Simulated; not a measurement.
# Bi2Li2F8, r2SCAN: a self-consistent calculation at fixed positions

Program: an electronic-structure code (development build), plane waves with its own PAW datasets. The cell is a known structure type with other elements put in, at an estimated volume, with no exact symmetry. It was generated, and needn't be a real material.

## Input

Lengths are in Å, energies in eV and positions fractional. Keys for the starting density, mixing and convergence are left out.

```yaml
crystal:
  lattice:
    - [0.00077164, 5.32548802, -0.00030242]
    - [5.32310881, 0.00077164, 0.00026625]
    - [2.66165689, 2.66345335, -5.68446916]
  atoms:
    - { symbol: Bi, position: [0.987962, 0.982355, 0.009292] }
    - { symbol: Bi, position: [0.746547, 0.269885, 0.501503] }
    - { symbol: Li, position: [0.474786, 0.475911, 0.995867] }
    - { symbol: Li, position: [0.22758, 0.70996, 0.512864] }
    - { symbol: F, position: [0.342503, 0.401245, 0.654705] }
    - { symbol: F, position: [0.131549, 0.249783, 0.178377] }
    - { symbol: F, position: [0.030422, 0.952989, 0.653726] }
    - { symbol: F, position: [0.702131, 0.594945, 0.152611] }
    - { symbol: F, position: [0.433455, 0.838344, 0.859795] }
    - { symbol: F, position: [0.596908, 0.012287, 0.345517] }
    - { symbol: F, position: [0.732164, 0.284949, 0.82071] }
    - { symbol: F, position: [0.030482, 0.644001, 0.342114] }
kpoints:
  mp_grid: { grid: [4, 4, 3], shift: [0.5, 0.5, 0.5] }
magnetization:
  spin_polarized: false
scf:
  occupations: { method: fermi_dirac }
  lower_state_search: "off"
hamiltonian:
  pseudopotentials: { kind: paw }
  xc: r2scan
basis:
  ecutwfc: 500
```

## Result

- Free energy: -31720.0591 eV per cell, -2643.3383 eV per atom (its zero depends on the PAW datasets)
- Energy extrapolated to zero smearing: -31720.0591 eV per cell
- Valence electrons: 92
- k-points at the start of the run: 24
- Spin: not polarised

Electrons near each atom are the smooth valence density's integral over a sphere (radii in Å: Bi 1.40, Li 1.40, F 0.96). The spheres may overlap, only waves up to 11 Å⁻¹ are summed, and the values aren't ionic charges.

| Atom | Electrons |
|---|---|
| Bi 1 | 12.41 |
| Bi 2 | 12.60 |
| Li 3 | 3.55 |
| Li 4 | 3.48 |
| F 5 | 6.75 |
| F 6 | 6.74 |
| F 7 | 6.72 |
| F 8 | 6.74 |
| F 9 | 6.72 |
| F 10 | 6.72 |
| F 11 | 6.76 |
| F 12 | 6.78 |

Long-wave Fourier components of the smooth valence density, as the integral over the cell of the density times exp(-iG·r), in electrons:

| h k l | d, Å | Re | Im |
|---|---|---|---|
| 0 0 1 | 5.684 | -1.17 | -0.67 |
| 1 0 1 | 4.823 | 7.91 | -10.3 |
| 1 0 0 | 4.822 | 8.38 | 10.2 |
| 0 1 0 | 4.821 | 6.89 | -8.81 |
| 0 1 1 | 4.821 | 10.9 | 12.0 |
| 1 1 1 | 3.765 | -1.17 | 5.40 |
| 1 -1 0 | 3.764 | -0.23 | -1.15 |
| 1 1 2 | 3.139 | 16.1 | -2.34 |
| 1 1 0 | 3.139 | 17.1 | 1.32 |
| 1 -1 1 | 3.139 | 17.8 | 2.00 |
| 1 -1 -1 | 3.138 | 18.8 | 2.75 |
| 1 0 2 | 3.088 | -3.41 | -4.08 |
| 1 0 -1 | 3.087 | -2.62 | 4.24 |
| 0 1 -1 | 3.087 | 1.09 | 2.23 |

This state isn't known to be the ground state.
